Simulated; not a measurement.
# Sn2ZnNa6, a composed functional: a self-consistent calculation at fixed positions

Program: an electronic-structure code (development build), plane waves with its own PAW datasets. The cell is strained, with displaced atoms. It was generated, and needn't be a real material.

## Input

Lengths are in Å, energies in eV and positions fractional. Keys for the starting density, mixing and convergence are left out.

```yaml
crystal:
  lattice:
    - [-0.046712, 5.479426, 0.107721]
    - [5.040059, -2.782715, -0.095]
    - [1.377464, -0.192695, -8.977453]
  atoms:
    - { symbol: Sn, position: [0.088857, 0.24022, 0.757095] }
    - { symbol: Sn, position: [0.848333, 0.691955, 0.263068] }
    - { symbol: Zn, position: [0.000637, 0.019757, 0.017336] }
    - { symbol: Na, position: [0.457653, 0.978486, 0.724167] }
    - { symbol: Na, position: [0.554773, 0.067905, 0.285731] }
    - { symbol: Na, position: [0.293164, 0.554284, 0.059577] }
    - { symbol: Na, position: [0.683926, 0.414444, 0.942986] }
    - { symbol: Na, position: [0.181366, 0.364511, 0.399152] }
    - { symbol: Na, position: [0.844655, 0.65517, 0.589288] }
kpoints:
  mp_grid: { grid: [3, 3, 1], shift: [0, 0, 0] }
magnetization:
  spin_polarized: false
scf:
  occupations: { method: fermi_dirac }
hamiltonian:
  pseudopotentials: { kind: paw }
  xc: { exchange: pbe, correlation: pbe, exx: { coeff: 0.106 } }
basis:
  ecutwfc: 420
```

## Result

The hybrid ran on the mesh above. Its free energy and density were then corrected to a 4×4×2 mesh, by adding the change that a PBE run showed between the two meshes.

- Free energy: -24290.6506 eV per cell, -2698.9612 eV per atom (its zero depends on the PAW datasets)
- Valence electrons: 94
- k-points at the start of the run: 5
- Spin: not polarised

Electrons near each atom are the smooth valence density's integral over a sphere (radii in Å: Sn 1.40, Zn 1.40, Na 1.40). The spheres may overlap, only waves up to 11 Å⁻¹ are summed, and the values aren't ionic charges.

| Atom | Electrons |
|---|---|
| Sn 1 | 12.32 |
| Sn 2 | 12.32 |
| Zn 3 | 11.28 |
| Na 4 | 8.27 |
| Na 5 | 8.27 |
| Na 6 | 8.30 |
| Na 7 | 8.27 |
| Na 8 | 8.24 |
| Na 9 | 8.26 |

Long-wave Fourier components of the smooth valence density, as its integral over the cell times exp(-iG·r), in electrons:

| h k l | d, Å | Re | Im |
|---|---|---|---|
| 0 0 1 | 8.961 | 9.45 | -1.76 |
| 0 1 0 | 4.952 | -1.89 | -4.94 |
| 1 -1 0 | 4.814 | 12.2 | -0.69 |
| 1 0 0 | 4.771 | 13.9 | 2.73 |
| 0 1 1 | 4.660 | 15.0 | 1.14 |
| 0 0 2 | 4.480 | -9.04 | 1.69 |
| 1 -1 -1 | 4.454 | 10.3 | 4.28 |
| 1 0 1 | 4.287 | 7.82 | 0.28 |
| 1 0 -1 | 4.139 | -4.36 | -2.83 |
| 0 1 -1 | 4.069 | -9.16 | -8.81 |
| 1 -1 1 | 4.055 | 2.66 | 1.61 |
| 0 1 2 | 3.622 | 1.61 | -0.97 |
| 1 -1 -2 | 3.480 | 14.3 | 2.81 |
| 1 0 2 | 3.337 | 7.56 | -4.77 |

This state isn't known to be the ground state.
